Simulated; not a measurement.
# Mg4Pd4Eu4, PBE: a self-consistent calculation at fixed positions

Program: an electronic-structure code (development build), plane waves with its own PAW datasets. The cell matches entry 1536950 of the Crystallography Open Database, at 1.018 times its volume per atom.

## Input

Lengths are in Å, energies in eV and positions fractional. Keys for the starting density, mixing and convergence are left out.

```yaml
crystal:
  lattice:
    - [7.582886, 0.0, 0.0]
    - [0.0, 4.428623, 0.0]
    - [0.0, 0.0, 8.713705]
  atoms:
    - { symbol: Mg, position: [0.1368, 0.25, 0.0623] }
    - { symbol: Mg, position: [0.3632, 0.75, 0.5623] }
    - { symbol: Mg, position: [0.6368, 0.25, 0.4377] }
    - { symbol: Mg, position: [0.8632, 0.75, 0.9377] }
    - { symbol: Pd, position: [0.2748, 0.25, 0.37819] }
    - { symbol: Pd, position: [0.2252, 0.75, 0.87819] }
    - { symbol: Pd, position: [0.7748, 0.25, 0.12181] }
    - { symbol: Pd, position: [0.7252, 0.75, 0.62181] }
    - { symbol: Eu, position: [0.0298, 0.25, 0.67711] }
    - { symbol: Eu, position: [0.4702, 0.75, 0.17711] }
    - { symbol: Eu, position: [0.5298, 0.25, 0.82289] }
    - { symbol: Eu, position: [0.9702, 0.75, 0.32289] }
kpoints:
  mp_grid: { grid: [3, 4, 2], shift: [0.0, 0.0, 0.5] }
magnetization:
  spin_polarized: false
scf:
  occupations: { method: fermi_dirac }
  lower_state_search: "off"
hamiltonian:
  pseudopotentials: { kind: paw }
  xc: pbe
basis:
  ecutwfc: 420
```

## Result

- Free energy: -70633.3843 eV per cell, -5886.1154 eV per atom (its zero depends on the PAW datasets)
- Energy extrapolated to zero smearing: -70631.5720 eV per cell
- Valence electrons: 180
- k-points at the start of the run: 6
- Spin: not polarised

Electrons near each atom are the smooth valence density's integral over a sphere (radii in Å: Mg 1.40, Pd 1.40, Eu 1.40). The spheres may overlap, only waves up to 11 Å⁻¹ are summed, and the values aren't ionic charges.

| Atom | Electrons |
|---|---|
| Mg 1 | 8.98 |
| Mg 2 | 8.98 |
| Mg 3 | 8.98 |
| Mg 4 | 8.98 |
| Pd 5 | 17.23 |
| Pd 6 | 17.23 |
| Pd 7 | 17.23 |
| Pd 8 | 17.23 |
| Eu 9 | 14.68 |
| Eu 10 | 14.68 |
| Eu 11 | 14.68 |
| Eu 12 | 14.68 |

Long-wave Fourier components of the smooth valence density, as its integral over the cell times exp(-iG·r), in electrons:

| h k l | d, Å | Re | Im |
|---|---|---|---|
| 1 0 1 | 5.720 | 4.05 | 0.00 |
| 1 0 -1 | 5.720 | 4.05 | 0.00 |
| 0 0 2 | 4.357 | -4.82 | 0.00 |
| 0 1 1 | 3.948 | -8.48 | 0.00 |
| 0 1 -1 | 3.948 | 8.48 | 0.00 |
| 2 0 0 | 3.791 | -13.9 | 0.00 |
| 1 0 2 | 3.778 | 30.3 | 0.00 |
| 1 0 -2 | 3.778 | -30.3 | 0.00 |
| 1 1 1 | 3.502 | 19.4 | 0.00 |
| 1 1 -1 | 3.502 | 19.4 | 0.00 |
| 1 -1 1 | 3.502 | -19.4 | 0.00 |
| 1 -1 -1 | 3.502 | -19.4 | 0.00 |
| 2 0 1 | 3.477 | 13.8 | 0.00 |
| 2 0 -1 | 3.477 | -13.8 | 0.00 |

This state isn't known to be the ground state.
